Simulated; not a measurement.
# Yb2As2, a composed functional: a self-consistent calculation at fixed positions

Program: an electronic-structure code (development build), plane waves with its own PAW datasets. The cell is a known structure type with other elements put in, at an estimated volume. It was generated, and needn't be a real material.

## Input

Lengths are in Å, energies in eV and positions fractional. Keys for the starting density, mixing and convergence are left out.

```yaml
crystal:
  lattice:
    - [2.8591, 5.7182, 2.8591]
    - [2.8591, 0.0, 2.8591]
    - [-2.8591, 0.0, 2.8591]
  atoms:
    - { symbol: Yb, position: [0.0, 0.0, 0.0], spin: 1.0 }
    - { symbol: Yb, position: [0.5, 0.0, 0.5], spin: 1.0 }
    - { symbol: As, position: [0.0, 0.5, 0.5] }
    - { symbol: As, position: [0.5, 0.5, 0.0] }
kpoints:
  mp_grid: { grid: [3, 5, 5], shift: [0.5, 0.5, 0.0] }
magnetization:
  spin_polarized: true
scf:
  occupations: { method: fermi_dirac }
hamiltonian:
  pseudopotentials: { kind: paw }
  xc: { exchange: r2scan, correlation: pbesol }
basis:
  ecutwfc: 500
```

## Result

- Free energy: -37381.3079 eV per cell, -9345.3270 eV per atom (its zero depends on the PAW datasets)
- Energy extrapolated to zero smearing: -37381.2321 eV per cell
- Valence electrons: 78
- k-points at the start of the run: 38 (the crystal's symmetry wasn't imposed)
- Spin: collinear
- Total spin moment of the cell: about 1.3 μB

Electrons near each atom are the smooth valence density's integral over a sphere (radii in Å: Yb 1.40, As 1.40). The spheres may overlap, only waves up to 11 Å⁻¹ are summed, and the values aren't ionic charges. The spin moments are the program's own, from other spheres that don't overlap.

| Atom | Electrons | Spin moment, μB |
|---|---|---|
| Yb 1 | 21.94 | 0.63 |
| Yb 2 | 21.94 | 0.63 |
| As 3 | 14.34 | 0.02 |
| As 4 | 14.34 | 0.02 |

Long-wave Fourier components of the smooth valence density, as its integral over the cell times exp(-iG·r), in electrons:

| h k l | d, Å | Re | Im |
|---|---|---|---|
| 0 1 0 | 3.301 | 12.9 | 0.00 |
| 1 0 1 | 3.301 | 12.9 | 0.00 |
| 1 0 -1 | 3.301 | 12.9 | 0.00 |
| 2 1 0 | 3.301 | 12.9 | 0.00 |
| 1 1 1 | 2.859 | 51.3 | 0.00 |
| 1 1 -1 | 2.859 | 51.3 | 0.00 |
| 2 0 0 | 2.859 | 51.3 | 0.00 |
| 0 0 2 | 2.022 | 38.3 | 0.00 |
| 1 -1 1 | 2.022 | 38.3 | 0.00 |
| 1 -1 -1 | 2.022 | 38.3 | 0.00 |
| 2 2 0 | 2.022 | 38.3 | 0.00 |
| 3 1 1 | 2.022 | 38.3 | 0.00 |
| 3 1 -1 | 2.022 | 38.3 | 0.00 |
| 0 1 -2 | 1.724 | 7.83 | 0.00 |

This state isn't known to be the ground state.
